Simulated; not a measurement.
# PtMn3, r2SCAN: a self-consistent calculation at fixed positions

Program: an electronic-structure code (development build), plane waves with its own PAW datasets. The cell is strained, with displaced atoms. It was generated, and needn't be a real material.

## Input

Lengths are in Å, energies in eV and positions fractional. Keys for the starting density, mixing and convergence are left out.

```yaml
crystal:
  lattice:
    - [3.546891, 0.011031, 0.169068]
    - [0.011031, 3.784749, -0.0628]
    - [0.169068, -0.0628, 3.786943]
  atoms:
    - { symbol: Pt, position: [0.030927, 0.957046, 0.991501] }
    - { symbol: Mn, position: [0.013041, 0.536139, 0.496] }
    - { symbol: Mn, position: [0.460953, 0.035431, 0.549161] }
    - { symbol: Mn, position: [0.493266, 0.50103, 0.007703] }
kpoints:
  mp_grid: { grid: [5, 5, 5], shift: [0.0, 0.0, 0.0] }
magnetization:
  spin_polarized: false
scf:
  occupations: { method: gaussian, width: 0.0711 }
  lower_state_search: "off"
hamiltonian:
  pseudopotentials: { kind: paw }
  xc: r2scan
basis:
  ecutwfc: 500
```

## Result

- Free energy: -24245.8721 eV per cell, -6061.4680 eV per atom (its zero depends on the PAW datasets)
- Energy extrapolated to zero smearing: -24245.8651 eV per cell
- Valence electrons: 63
- k-points at the start of the run: 63
- Spin: not polarised

Electrons near each atom are the smooth valence density's integral over a sphere (radii in Å: Pt 1.40, Mn 1.40). The spheres may overlap, only waves up to 11 Å⁻¹ are summed, and the values aren't ionic charges.

| Atom | Electrons |
|---|---|
| Pt 1 | 17.49 |
| Mn 2 | 14.93 |
| Mn 3 | 15.09 |
| Mn 4 | 14.95 |

Long-wave Fourier components of the smooth valence density, as the integral over the cell of the density times exp(-iG·r), in electrons:

| h k l | d, Å | Re | Im |
|---|---|---|---|
| 0 1 0 | 3.783 | 0.69 | 3.59 |
| 0 0 1 | 3.773 | 1.69 | 3.41 |
| 1 0 0 | 3.536 | 1.03 | -6.62 |
| 0 1 -1 | 2.718 | -0.42 | -1.59 |
| 1 0 1 | 2.708 | -0.04 | -1.38 |
| 0 1 1 | 2.628 | 0.59 | 6.47 |
| 1 1 0 | 2.594 | 0.32 | 3.71 |
| 1 -1 0 | 2.572 | -0.01 | -9.27 |
| 1 0 -1 | 2.469 | -1.84 | 2.78 |
| 1 -1 1 | 2.220 | 31.4 | -0.29 |
| 1 1 1 | 2.183 | 30.9 | -3.72 |
| 1 1 -1 | 2.094 | 29.3 | 0.79 |
| 1 -1 -1 | 2.042 | 26.1 | 3.68 |
| 0 2 0 | 1.891 | 24.5 | -3.24 |

This state isn't known to be the ground state. Spin polarisation was switched off, and a magnetic state may lie much lower.
